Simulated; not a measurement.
# C3H5Cl3, a composed functional: a self-consistent calculation at fixed positions

Program: an electronic-structure code (development build), plane waves with its own PAW datasets. The system is an isolated atom, molecule or cluster in a periodic box.

## Input

Lengths are in Å, energies in eV and positions fractional. Keys for the starting density, mixing and convergence are left out.

```yaml
crystal:
  lattice:
    - [11.344174, 0.0, 0.0]
    - [0.0, 11.493921, 0.0]
    - [0.0, 0.0, 10.979884]
  atoms:
    - { symbol: C, position: [0.58834314, 0.408573563, 0.434157287] }
    - { symbol: C, position: [0.47828777, 0.460270674, 0.513828665] }
    - { symbol: C, position: [0.418660845, 0.552481272, 0.445295143] }
    - { symbol: H, position: [0.62963214, 0.338261461, 0.477704622] }
    - { symbol: H, position: [0.552047151, 0.397846944, 0.349936922] }
    - { symbol: H, position: [0.661300434, 0.474982121, 0.434344915] }
    - { symbol: Cl, position: [0.381529773, 0.334286849, 0.527971244] }
    - { symbol: Cl, position: [0.535813811, 0.50872164, 0.650063078] }
    - { symbol: H, position: [0.394424072, 0.528958317, 0.369543175] }
    - { symbol: Cl, position: [0.508514548, 0.665713151, 0.413764828] }
    - { symbol: H, position: [0.338699566, 0.585314821, 0.512899093] }
kpoints:
  mp_grid: { grid: [1, 1, 1], shift: [0, 0, 0] }
magnetization:
  spin_polarized: false
scf:
  occupations: { method: gaussian, width: 0.0335 }
hamiltonian:
  pseudopotentials: { kind: paw }
  xc: { exchange: pbe, correlation: pbe, exx: { coeff: 0.272 } }
basis:
  ecutwfc: 420
```

## Result

- Free energy: -4074.7363 eV per cell, -370.4306 eV per atom (its zero depends on the PAW datasets)
- Valence electrons: 38
- k-points at the start of the run: 1
- Spin: not polarised

Electrons near each atom are the smooth valence density's integral over a sphere (radii in Å: C 1.06, H 0.66, Cl 1.28). The spheres may overlap, only waves up to 11 Å⁻¹ are summed, and the values aren't ionic charges.

| Atom | Electrons |
|---|---|
| C 1 | 4.61 |
| C 2 | 4.41 |
| C 3 | 4.81 |
| H 4 | 0.93 |
| H 5 | 0.97 |
| H 6 | 0.84 |
| Cl 7 | 6.31 |
| Cl 8 | 6.43 |
| H 9 | 1.14 |
| Cl 10 | 6.49 |
| H 11 | 0.73 |

Long-wave Fourier components of the smooth valence density, as its integral over the cell times exp(-iG·r), in electrons:

| h k l | d, Å | Re | Im |
|---|---|---|---|
| 0 1 0 | 11.494 | -27.9 | -2.31 |
| 1 0 0 | 11.344 | -31.8 | -2.62 |
| 0 0 1 | 10.980 | -31.0 | -1.22 |
| 1 1 0 | 8.074 | 22.3 | 1.48 |
| 1 -1 0 | 8.074 | 24.8 | 0.44 |
| 0 1 1 | 7.939 | 25.1 | 2.42 |
| 0 1 -1 | 7.939 | 19.7 | 3.11 |
| 1 0 1 | 7.890 | 26.0 | 4.02 |
| 1 0 -1 | 7.890 | 25.4 | 2.18 |
| 1 1 1 | 6.505 | -19.6 | -3.39 |
| 1 1 -1 | 6.505 | -15.3 | -1.75 |
| 1 -1 1 | 6.505 | -17.2 | 1.71 |
| 1 -1 -1 | 6.505 | -22.6 | -2.49 |
| 0 2 0 | 5.747 | 8.91 | 2.91 |

This state isn't known to be the ground state.
